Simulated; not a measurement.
# F3RbCa, r2SCAN: a self-consistent calculation at fixed positions

Program: an electronic-structure code (development build), plane waves with its own PAW datasets. The cell is strained, with displaced atoms. It was generated, and needn't be a real material.

## Input

Lengths are in Å, energies in eV and positions fractional. Keys for the starting density, mixing and convergence are left out.

```yaml
crystal:
  lattice:
    - [4.556488, 0.043259, 0.012129]
    - [0.043259, 4.430715, -0.035304]
    - [0.012129, -0.035304, 4.5348]
  atoms:
    - { symbol: F, position: [0.00142, 0.480195, 0.507065] }
    - { symbol: F, position: [0.503235, 0.981598, 0.485924] }
    - { symbol: F, position: [0.504893, 0.482946, 0.049512] }
    - { symbol: Rb, position: [0.992318, 0.006168, 0.979509] }
    - { symbol: Ca, position: [0.493023, 0.515047, 0.502025] }
kpoints:
  mp_grid: { grid: [4, 4, 4], shift: [0.5, 0.0, 0.0] }
magnetization:
  spin_polarized: false
scf:
  occupations: { method: fermi_dirac }
  lower_state_search: "off"
hamiltonian:
  pseudopotentials: { kind: paw }
  xc: r2scan
basis:
  ecutwfc: 500
```

## Result

- Free energy: -7538.4970 eV per cell, -1507.6994 eV per atom (its zero depends on the PAW datasets)
- Energy extrapolated to zero smearing: -7538.4970 eV per cell
- Valence electrons: 40
- k-points at the start of the run: 32
- Spin: not polarised

Electrons near each atom are the smooth valence density's integral over a sphere (radii in Å: F 0.96, Rb 1.40, Ca 1.40). The spheres may overlap, only waves up to 11 Å⁻¹ are summed, and the values aren't ionic charges.

| Atom | Electrons |
|---|---|
| F 1 | 6.73 |
| F 2 | 6.75 |
| F 3 | 6.75 |
| Rb 4 | 7.44 |
| Ca 5 | 8.75 |

Long-wave Fourier components of the smooth valence density, as the integral over the cell of the density times exp(-iG·r), in electrons:

| h k l | d, Å | Re | Im |
|---|---|---|---|
| 1 0 0 | 4.556 | -7.69 | 0.25 |
| 0 0 1 | 4.534 | -8.03 | -1.41 |
| 0 1 0 | 4.430 | -7.60 | -0.31 |
| 1 0 1 | 3.223 | 4.99 | 3.64 |
| 1 1 0 | 3.207 | 4.74 | -1.04 |
| 1 0 -1 | 3.205 | 4.87 | -2.47 |
| 0 1 -1 | 3.194 | 5.01 | -2.77 |
| 1 -1 0 | 3.146 | 4.56 | 1.95 |
| 0 1 1 | 3.144 | 4.74 | 0.23 |
| 1 1 -1 | 2.628 | 13.4 | 2.58 |
| 1 1 1 | 2.609 | 13.5 | 0.90 |
| 1 -1 1 | 2.603 | 13.1 | -3.27 |
| 1 -1 -1 | 2.567 | 13.4 | -1.60 |
| 2 0 0 | 2.278 | 20.7 | 0.08 |

This state isn't known to be the ground state.
